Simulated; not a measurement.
# O8Al4Ca2, PBE: a self-consistent calculation at fixed positions

Program: an electronic-structure code (development build), plane waves with its own PAW datasets. The cell matches entry 1528679 of the Crystallography Open Database, at 1.020 times its volume per atom.

## Input

Lengths are in Å, energies in eV and positions fractional. Keys for the starting density, mixing and convergence are left out.

```yaml
crystal:
  lattice:
    - [5.591983, 0.0, 0.0]
    - [0.0, 3.787069, 0.0]
    - [-1.398841, 0.0, 6.962572]
  atoms:
    - { symbol: O, position: [0.6377, 0.25, 0.0746] }
    - { symbol: O, position: [0.3623, 0.75, 0.9254] }
    - { symbol: O, position: [0.1361, 0.25, 0.0713] }
    - { symbol: O, position: [0.8639, 0.75, 0.9287] }
    - { symbol: Al, position: [0.3434, 0.25, 0.8882] }
    - { symbol: Al, position: [0.6566, 0.75, 0.1118] }
    - { symbol: Ca, position: [0.7309, 0.25, 0.4273] }
    - { symbol: Ca, position: [0.2691, 0.75, 0.5727] }
    - { symbol: O, position: [0.5472, 0.25, 0.6968] }
    - { symbol: O, position: [0.4528, 0.75, 0.3032] }
    - { symbol: O, position: [0.0612, 0.25, 0.6934] }
    - { symbol: O, position: [0.9388, 0.75, 0.3066] }
    - { symbol: Al, position: [0.8454, 0.25, 0.871] }
    - { symbol: Al, position: [0.1546, 0.75, 0.129] }
kpoints:
  mp_grid: { grid: [4, 5, 3], shift: [0.5, 0.0, 0.5] }
magnetization:
  spin_polarized: false
scf:
  occupations: { method: fermi_dirac }
  lower_state_search: "off"
hamiltonian:
  pseudopotentials: { kind: paw }
  xc: pbe
basis:
  ecutwfc: 420
```

## Result

- Free energy: -10345.6525 eV per cell, -738.9752 eV per atom (its zero depends on the PAW datasets)
- Energy extrapolated to zero smearing: -10345.6525 eV per cell
- Valence electrons: 80
- k-points at the start of the run: 18
- Spin: not polarised

Electrons near each atom are the smooth valence density's integral over a sphere (radii in Å: O 0.95, Al 1.40, Ca 1.40). The spheres may overlap, only waves up to 11 Å⁻¹ are summed, and the values aren't ionic charges.

| Atom | Electrons |
|---|---|
| O 1 | 5.91 |
| O 2 | 5.91 |
| O 3 | 5.89 |
| O 4 | 5.89 |
| Al 5 | 4.00 |
| Al 6 | 4.00 |
| Ca 7 | 8.60 |
| Ca 8 | 8.60 |
| O 9 | 5.79 |
| O 10 | 5.79 |
| O 11 | 5.79 |
| O 12 | 5.79 |
| Al 13 | 3.67 |
| Al 14 | 3.67 |

Long-wave Fourier components of the smooth valence density, as the integral over the cell of the density times exp(-iG·r), in electrons:

| h k l | d, Å | Re | Im |
|---|---|---|---|
| 0 0 1 | 6.963 | 3.54 | 0.00 |
| 1 0 0 | 5.482 | -2.12 | 0.00 |
| 1 0 -1 | 4.790 | -5.90 | 0.00 |
| 1 0 1 | 3.946 | 8.33 | 0.00 |
| 0 0 2 | 3.481 | 4.49 | 0.00 |
| 0 1 1 | 3.327 | 6.14 | 0.00 |
| 0 1 -1 | 3.327 | -6.14 | 0.00 |
| 1 0 -2 | 3.242 | 9.59 | 0.00 |
| 1 1 0 | 3.116 | 10.9 | 0.00 |
| 1 -1 0 | 3.116 | -10.9 | 0.00 |
| 1 1 -1 | 2.971 | -10.3 | 0.00 |
| 1 -1 -1 | 2.971 | 10.3 | 0.00 |
| 2 0 -1 | 2.741 | 1.09 | 0.00 |
| 2 0 0 | 2.741 | 0.27 | 0.00 |

This state isn't known to be the ground state.
